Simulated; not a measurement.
# HBiS2, a composed functional: a self-consistent calculation at fixed positions

Program: an electronic-structure code (development build), plane waves with its own PAW datasets. The cell is a known structure type with other elements put in, then strained and with its atoms displaced. It was generated, and needn't be a real material.

## Input

Lengths are in Å, energies in eV and positions fractional. Keys for the starting density, mixing and convergence are left out.

```yaml
crystal:
  lattice:
    - [1.857365, 3.228717, 0.006699]
    - [-1.851111, 3.225106, -0.004342]
    - [0.01753, -2.148858, 6.617181]
  atoms:
    - { symbol: H, position: [0.495257, 0.524658, 0.487056] }
    - { symbol: Bi, position: [0.00283, 0.995068, 0.995763] }
    - { symbol: S, position: [0.243991, 0.206127, 0.747862] }
    - { symbol: S, position: [0.672577, 0.77163, 0.228433] }
kpoints:
  mp_grid: { grid: [3, 3, 2], shift: [0, 0, 0] }
magnetization:
  spin_polarized: false
scf:
  occupations: { method: fermi_dirac }
hamiltonian:
  pseudopotentials: { kind: paw }
  xc:
    exchange: pbe
    correlation: pbe
    exx: { coeff: 0.228, omega: 0.246 }
basis:
  ecutwfc: 420
```

## Result

The hybrid ran on the mesh above. Its free energy and density were then corrected to a 6×6×3 mesh, by adding the change that a PBE run showed between the two meshes.

- Free energy: -14218.1730 eV per cell, -3554.5433 eV per atom (its zero depends on the PAW datasets)
- Valence electrons: 28
- k-points at the start of the run: 10
- Spin: not polarised

Electrons near each atom are the smooth valence density's integral over a sphere (radii in Å: H 0.66, Bi 1.40, S 1.32). The spheres may overlap, only waves up to 11 Å⁻¹ are summed, and the values aren't ionic charges.

| Atom | Electrons |
|---|---|
| H 1 | 0.37 |
| Bi 2 | 12.84 |
| S 3 | 5.23 |
| S 4 | 5.31 |

Long-wave Fourier components of the smooth valence density, as its integral over the cell times exp(-iG·r), in electrons:

| h k l | d, Å | Re | Im |
|---|---|---|---|
| 0 0 1 | 6.618 | 12.4 | 0.33 |
| 0 0 2 | 3.309 | 3.24 | -0.34 |
| 1 1 -1 | 3.185 | 7.52 | -0.01 |
| 1 0 0 | 3.179 | 6.49 | -0.44 |
| 0 1 0 | 3.169 | 8.88 | 0.44 |
| 1 1 0 | 3.070 | 3.45 | -1.73 |
| 0 1 -1 | 3.061 | 3.35 | -0.07 |
| 1 0 -1 | 3.056 | 3.29 | -1.39 |
| 1 0 1 | 2.707 | 11.3 | 1.49 |
| 1 1 -2 | 2.704 | 11.6 | 0.38 |
| 0 1 1 | 2.691 | 11.6 | 0.96 |
| 1 1 1 | 2.505 | 5.57 | 0.16 |
| 0 1 -2 | 2.503 | 4.73 | 0.07 |
| 1 0 -2 | 2.493 | 6.15 | -0.34 |

This state isn't known to be the ground state.
